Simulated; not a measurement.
# B3La3Pt6, PBE: a self-consistent calculation at fixed positions

Program: an electronic-structure code (development build), plane waves with its own PAW datasets. The cell is strained, with displaced atoms. It was generated, and needn't be a real material.

## Input

Lengths are in Å, energies in eV and positions fractional. Keys for the starting density, mixing and convergence are left out.

```yaml
crystal:
  lattice:
    - [5.544426, -0.042502, -0.057043]
    - [-2.80902, 4.774146, 0.033278]
    - [-0.081582, 0.007854, 7.948102]
  atoms:
    - { symbol: B, position: [0.50245, 0.9981, 0.504158] }
    - { symbol: B, position: [0.497376, 0.494035, 0.827605] }
    - { symbol: B, position: [0.994921, 0.501526, 0.167454] }
    - { symbol: La, position: [0.489593, 0.995101, 0.996055] }
    - { symbol: La, position: [0.485581, 0.494728, 0.339737] }
    - { symbol: La, position: [0.999158, 0.491406, 0.673097] }
    - { symbol: Pt, position: [0.142815, 0.294113, 0.994997] }
    - { symbol: Pt, position: [0.84825, 0.139624, 0.333876] }
    - { symbol: Pt, position: [0.695976, 0.840911, 0.66692] }
    - { symbol: Pt, position: [0.840176, 0.69871, 0.00215] }
    - { symbol: Pt, position: [0.165999, 0.852052, 0.332458] }
    - { symbol: Pt, position: [0.308538, 0.152621, 0.656236] }
kpoints:
  mp_grid: { grid: [4, 4, 3], shift: [0.0, 0.0, 0.5] }
magnetization:
  spin_polarized: false
scf:
  occupations: { method: fermi_dirac }
  lower_state_search: "off"
hamiltonian:
  pseudopotentials: { kind: paw }
  xc: pbe
basis:
  ecutwfc: 420
```

## Result

- Free energy: -94366.9633 eV per cell, -7863.9136 eV per atom (its zero depends on the PAW datasets)
- Energy extrapolated to zero smearing: -94366.9044 eV per cell
- Valence electrons: 150
- k-points at the start of the run: 26
- Spin: not polarised

Electrons near each atom are the smooth valence density's integral over a sphere (radii in Å: B 1.15, La 1.40, Pt 1.40). The spheres may overlap, only waves up to 11 Å⁻¹ are summed, and the values aren't ionic charges.

| Atom | Electrons |
|---|---|
| B 1 | 3.19 |
| B 2 | 3.14 |
| B 3 | 3.02 |
| La 4 | 8.27 |
| La 5 | 8.29 |
| La 6 | 8.28 |
| Pt 7 | 17.11 |
| Pt 8 | 17.12 |
| Pt 9 | 17.20 |
| Pt 10 | 17.16 |
| Pt 11 | 17.19 |
| Pt 12 | 17.21 |

Long-wave Fourier components of the smooth valence density, as the integral over the cell of the density times exp(-iG·r), in electrons:

| h k l | d, Å | Re | Im |
|---|---|---|---|
| 0 0 1 | 7.947 | -0.97 | 0.42 |
| 1 -1 0 | 4.821 | 16.0 | 1.08 |
| 1 0 0 | 4.757 | 13.4 | -0.66 |
| 0 1 0 | 4.753 | 16.4 | 0.16 |
| 1 -1 -1 | 4.156 | 7.81 | -13.7 |
| 1 0 -1 | 4.112 | 10.9 | 15.3 |
| 1 -1 1 | 4.088 | 7.94 | 14.3 |
| 0 1 1 | 4.082 | -15.5 | -1.28 |
| 0 1 -1 | 4.076 | -16.6 | 2.41 |
| 1 0 1 | 4.052 | 8.61 | -12.0 |
| 0 0 2 | 3.973 | 1.34 | 0.33 |
| 1 -1 -2 | 3.095 | 8.61 | 7.30 |
| 1 0 -2 | 3.075 | 3.08 | -8.23 |
| 0 1 2 | 3.051 | -7.30 | -0.77 |

This state isn't known to be the ground state.
